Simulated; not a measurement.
# BaNiY2O5, a composed functional: a self-consistent calculation at fixed positions

Program: an electronic-structure code (development build), plane waves with its own PAW datasets. The cell matches entry 2002505 of the Crystallography Open Database, at 1.006 times its volume per atom.

## Input

Lengths are in Å, energies in eV and positions fractional. Keys for the starting density, mixing and convergence are left out.

```yaml
crystal:
  lattice:
    - [0.0, 5.774639, 0.0]
    - [3.7684, 0.0, 0.0]
    - [1.8842, 2.88732, -5.669483]
  atoms:
    - { symbol: Ba, position: [0.0, 0.0, 0.0] }
    - { symbol: Ni, position: [0.5, 0.5, 0.0] }
    - { symbol: "Y", position: [0.7025, 0.2025, 0.595] }
    - { symbol: "Y", position: [0.2975, 0.7975, 0.405] }
    - { symbol: O, position: [0.111, 0.3512, 0.2976] }
    - { symbol: O, position: [0.5914, 0.3512, 0.2976] }
    - { symbol: O, position: [0.889, 0.6488, 0.7024] }
    - { symbol: O, position: [0.4086, 0.6488, 0.7024] }
    - { symbol: O, position: [0.5, 0.0, 0.0] }
kpoints:
  mp_grid: { grid: [4, 5, 3], shift: [0.5, 0.5, 0.0] }
magnetization:
  spin_polarized: false
scf:
  occupations: { method: fermi_dirac }
  lower_state_search: "off"
hamiltonian:
  pseudopotentials: { kind: paw }
  xc: { exchange: { rpw86: 0.55, pbe: 0.45 }, correlation: pbe }
basis:
  ecutwfc: 420
```

## Result

- Free energy: -22439.3875 eV per cell, -2493.2653 eV per atom (its zero depends on the PAW datasets)
- Energy extrapolated to zero smearing: -22439.3157 eV per cell
- Valence electrons: 80
- k-points at the start of the run: 30
- Spin: not polarised

Electrons near each atom are the smooth valence density's integral over a sphere (radii in Å: Ba 1.40, Ni 1.38, Y 1.40, O 0.95). The spheres may overlap, only waves up to 11 Å⁻¹ are summed, and the values aren't ionic charges.

| Atom | Electrons |
|---|---|
| Ba 1 | 7.36 |
| Ni 2 | 18.06 |
| Y 3 | 9.02 |
| Y 4 | 9.02 |
| O 5 | 5.67 |
| O 6 | 5.67 |
| O 7 | 5.67 |
| O 8 | 5.67 |
| O 9 | 5.79 |

Long-wave Fourier components of the smooth valence density, as its integral over the cell times exp(-iG·r), in electrons:

| h k l | d, Å | Re | Im |
|---|---|---|---|
| 0 0 1 | 5.670 | 8.36 | 0.00 |
| 1 0 0 | 5.146 | -20.6 | 0.00 |
| 1 0 1 | 5.146 | -20.6 | 0.00 |
| 0 1 0 | 3.576 | -13.3 | 0.00 |
| 0 1 1 | 3.576 | -13.3 | 0.00 |
| 1 0 2 | 3.163 | -4.90 | 0.00 |
| 1 0 -1 | 3.163 | -4.90 | 0.00 |
| 1 1 1 | 3.156 | 2.76 | 0.00 |
| 1 -1 0 | 3.156 | 2.76 | 0.00 |
| 2 0 1 | 2.887 | 13.3 | 0.00 |
| 0 0 2 | 2.835 | 9.79 | 0.00 |
| 1 1 2 | 2.757 | 19.3 | 0.00 |
| 1 -1 1 | 2.757 | 19.3 | 0.00 |
| 1 1 0 | 2.757 | 19.3 | 0.00 |

This state isn't known to be the ground state.
